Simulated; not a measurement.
# YNi2Ge2, PBEsol: a self-consistent calculation at fixed positions

Program: an electronic-structure code (development build), plane waves with its own PAW datasets. The cell is a known structure type with other elements put in, at an estimated volume. It was generated, and needn't be a real material.

## Input

Lengths are in Å, energies in eV and positions fractional. Keys for the starting density, mixing and convergence are left out.

```yaml
crystal:
  lattice:
    - [0.0, 4.153652, 0.0]
    - [4.153652, 0.0, 0.0]
    - [2.076826, 2.076826, -4.835441]
  atoms:
    - { symbol: "Y", position: [0.0, 0.0, 0.0] }
    - { symbol: Ni, position: [0.75, 0.25, 0.5] }
    - { symbol: Ni, position: [0.25, 0.75, 0.5] }
    - { symbol: Ge, position: [0.371, 0.371, 0.258] }
    - { symbol: Ge, position: [0.629, 0.629, 0.742] }
kpoints:
  mp_grid: { grid: [5, 5, 4], shift: [0.0, 0.0, 0.5] }
magnetization:
  spin_polarized: false
scf:
  occupations: { method: fermi_dirac, width: 0.0536 }
  lower_state_search: "off"
hamiltonian:
  pseudopotentials: { kind: paw }
  xc: pbesol
basis:
  ecutwfc: 420
```

## Result

- Free energy: -23915.6401 eV per cell, -4783.1280 eV per atom (its zero depends on the PAW datasets)
- Energy extrapolated to zero smearing: -23915.6254 eV per cell
- Valence electrons: 75
- k-points at the start of the run: 30
- Spin: not polarised

Electrons near each atom are the smooth valence density's integral over a sphere (radii in Å: Y 1.40, Ni 1.38, Ge 1.40). The spheres may overlap, only waves up to 11 Å⁻¹ are summed, and the values aren't ionic charges.

| Atom | Electrons |
|---|---|
| Y 1 | 8.92 |
| Ni 2 | 17.84 |
| Ni 3 | 17.84 |
| Ge 4 | 13.28 |
| Ge 5 | 13.28 |

Long-wave Fourier components of the smooth valence density, as its integral over the cell times exp(-iG·r), in electrons:

| h k l | d, Å | Re | Im |
|---|---|---|---|
| 0 0 1 | 4.835 | -25.4 | 0.00 |
| 0 1 0 | 3.817 | -8.41 | 0.00 |
| 0 1 1 | 3.817 | -8.41 | 0.00 |
| 1 0 0 | 3.817 | -8.41 | 0.00 |
| 1 0 1 | 3.817 | -8.41 | 0.00 |
| 1 1 1 | 2.937 | -2.85 | 0.00 |
| 1 -1 0 | 2.937 | -2.85 | 0.00 |
| 0 1 2 | 2.547 | 17.5 | 0.00 |
| 0 1 -1 | 2.547 | 17.5 | 0.00 |
| 1 0 2 | 2.547 | 17.5 | 0.00 |
| 1 0 -1 | 2.547 | 17.5 | 0.00 |
| 1 1 0 | 2.510 | 27.9 | 0.00 |
| 1 1 2 | 2.510 | 27.9 | 0.00 |
| 1 -1 1 | 2.510 | 27.9 | 0.00 |

This state isn't known to be the ground state.
